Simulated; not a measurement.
# SnHCl3, r2SCAN: a self-consistent calculation at fixed positions

Program: an electronic-structure code (development build), plane waves with its own PAW datasets. The system is an isolated atom, molecule or cluster in a periodic box.

## Input

Lengths are in Å, energies in eV and positions fractional. Keys for the starting density, mixing and convergence are left out.

```yaml
crystal:
  lattice:
    - [10.885703, 0.0, 0.0]
    - [0.0, 10.885703, 0.0]
    - [0.0, 0.0, 10.885703]
  atoms:
    - { symbol: Sn, position: [0.5, 0.5, 0.5] }
    - { symbol: H, position: [0.587395815, 0.587395815, 0.587395815] }
    - { symbol: Cl, position: [0.617790645, 0.382209355, 0.382209355] }
    - { symbol: Cl, position: [0.382209355, 0.617790645, 0.382209355] }
    - { symbol: Cl, position: [0.382209355, 0.382209355, 0.617790645] }
kpoints:
  mp_grid: { grid: [1, 1, 1], shift: [0.0, 0.0, 0.0] }
magnetization:
  spin_polarized: false
scf:
  occupations: { method: fermi_dirac }
  lower_state_search: "off"
hamiltonian:
  pseudopotentials: { kind: paw }
  xc: r2scan
basis:
  ecutwfc: 500
```

## Result

- Free energy: -9308.7127 eV per cell, -1861.7425 eV per atom (its zero depends on the PAW datasets)
- Energy extrapolated to zero smearing: -9308.7127 eV per cell
- Valence electrons: 36
- k-points at the start of the run: 1
- Spin: not polarised

Electrons near each atom are the smooth valence density's integral over a sphere (radii in Å: Sn 1.40, H 0.66, Cl 1.28). The spheres may overlap, only waves up to 11 Å⁻¹ are summed, and the values aren't ionic charges.

| Atom | Electrons |
|---|---|
| Sn 1 | 12.70 |
| H 2 | 0.69 |
| Cl 3 | 6.29 |
| Cl 4 | 6.29 |
| Cl 5 | 6.29 |

Long-wave Fourier components of the smooth valence density, as its integral over the cell times exp(-iG·r), in electrons:

| h k l | d, Å | Re | Im |
|---|---|---|---|
| 0 0 1 | 10.886 | -28.7 | -4.04 |
| 0 1 0 | 10.886 | -28.7 | -4.04 |
| 1 0 0 | 10.886 | -28.7 | -4.04 |
| 0 1 1 | 7.697 | 26.1 | 5.53 |
| 0 1 -1 | 7.697 | 20.8 | 0.00 |
| 1 0 1 | 7.697 | 26.1 | 5.53 |
| 1 0 -1 | 7.697 | 20.8 | 0.00 |
| 1 1 0 | 7.697 | 26.1 | 5.53 |
| 1 -1 0 | 7.697 | 20.8 | 0.00 |
| 1 1 1 | 6.285 | -25.1 | -11.3 |
| 1 1 -1 | 6.285 | -17.8 | 3.77 |
| 1 -1 1 | 6.285 | -17.8 | 3.77 |
| 1 -1 -1 | 6.285 | -17.8 | -3.77 |
| 0 0 2 | 5.443 | 13.3 | 4.89 |

This state isn't known to be the ground state.
